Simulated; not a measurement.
# Se2Mo2Au6, RPBE with spin-orbit coupling: a self-consistent calculation at fixed positions

Program: an electronic-structure code (development build), plane waves with its own PAW datasets. The cell is a known structure type with other elements put in, at an estimated volume. It was generated, and needn't be a real material.

## Input

Lengths are in Å, energies in eV and positions fractional. Keys for the starting density, mixing and convergence are left out.

```yaml
crystal:
  lattice:
    - [4.525266, 0.0, 0.0]
    - [0.0, 7.468016, 0.0]
    - [-0.793597, 0.0, 7.060574]
  atoms:
    - { symbol: Se, position: [0.56076, 0.25, 0.32661] }
    - { symbol: Se, position: [0.43924, 0.75, 0.67339] }
    - { symbol: Mo, position: [0.0, 0.0, 0.0] }
    - { symbol: Mo, position: [0.0, 0.5, 0.0] }
    - { symbol: Au, position: [0.2979, 0.0407, 0.2873] }
    - { symbol: Au, position: [0.7021, 0.5407, 0.7127] }
    - { symbol: Au, position: [0.7021, 0.9593, 0.7127] }
    - { symbol: Au, position: [0.2979, 0.4593, 0.2873] }
    - { symbol: Au, position: [0.7088, 0.25, 0.0602] }
    - { symbol: Au, position: [0.2912, 0.75, 0.9398] }
kpoints:
  mp_grid: { grid: [4, 3, 3], shift: [0.0, 0.5, 0.5] }
magnetization:
  noncollinear: true
  spin_orbit: true
scf:
  occupations: { method: fermi_dirac }
hamiltonian:
  pseudopotentials: { kind: paw_fr }
  xc: rpbe
basis:
  ecutwfc: 420
```

## Result

- Free energy: -100056.7955 eV per cell, -10005.6795 eV per atom (its zero depends on the PAW datasets)
- Energy extrapolated to zero smearing: -100056.6521 eV per cell
- Valence electrons: 174
- k-points at the start of the run: 14
- Spin: spinor wavefunctions, with every site's spin moment under 0.01 μB

Electrons near each atom are the smooth valence density's integral over a sphere (radii in Å: Se 1.40, Mo 1.40, Au 1.40). The spheres may overlap, only waves up to 11 Å⁻¹ are summed, and the values aren't ionic charges.

| Atom | Electrons |
|---|---|
| Se 1 | 17.59 |
| Se 2 | 17.59 |
| Mo 3 | 13.21 |
| Mo 4 | 13.21 |
| Au 5 | 18.55 |
| Au 6 | 18.55 |
| Au 7 | 18.55 |
| Au 8 | 18.55 |
| Au 9 | 18.57 |
| Au 10 | 18.57 |

Long-wave Fourier components of the smooth valence density, as its integral over the cell times exp(-iG·r), in electrons:

| h k l | d, Å | Re | Im |
|---|---|---|---|
| 0 0 1 | 7.061 | 27.2 | 0.00 |
| 0 1 1 | 5.131 | -51.5 | 0.00 |
| 0 1 -1 | 5.131 | 51.5 | 0.00 |
| 1 0 0 | 4.497 | -28.8 | 0.00 |
| 1 0 -1 | 4.001 | 61.9 | 0.00 |
| 1 1 0 | 3.852 | 22.6 | 0.00 |
| 1 -1 0 | 3.852 | -22.6 | 0.00 |
| 0 2 0 | 3.734 | 14.4 | 0.00 |
| 1 0 1 | 3.614 | -6.48 | 0.00 |
| 0 0 2 | 3.530 | -23.8 | 0.00 |
| 1 1 -1 | 3.527 | -3.25 | 0.00 |
| 1 -1 -1 | 3.527 | 3.25 | 0.00 |
| 0 2 1 | 3.301 | -6.03 | 0.00 |
| 0 2 -1 | 3.301 | -6.03 | 0.00 |

This state isn't known to be the ground state.
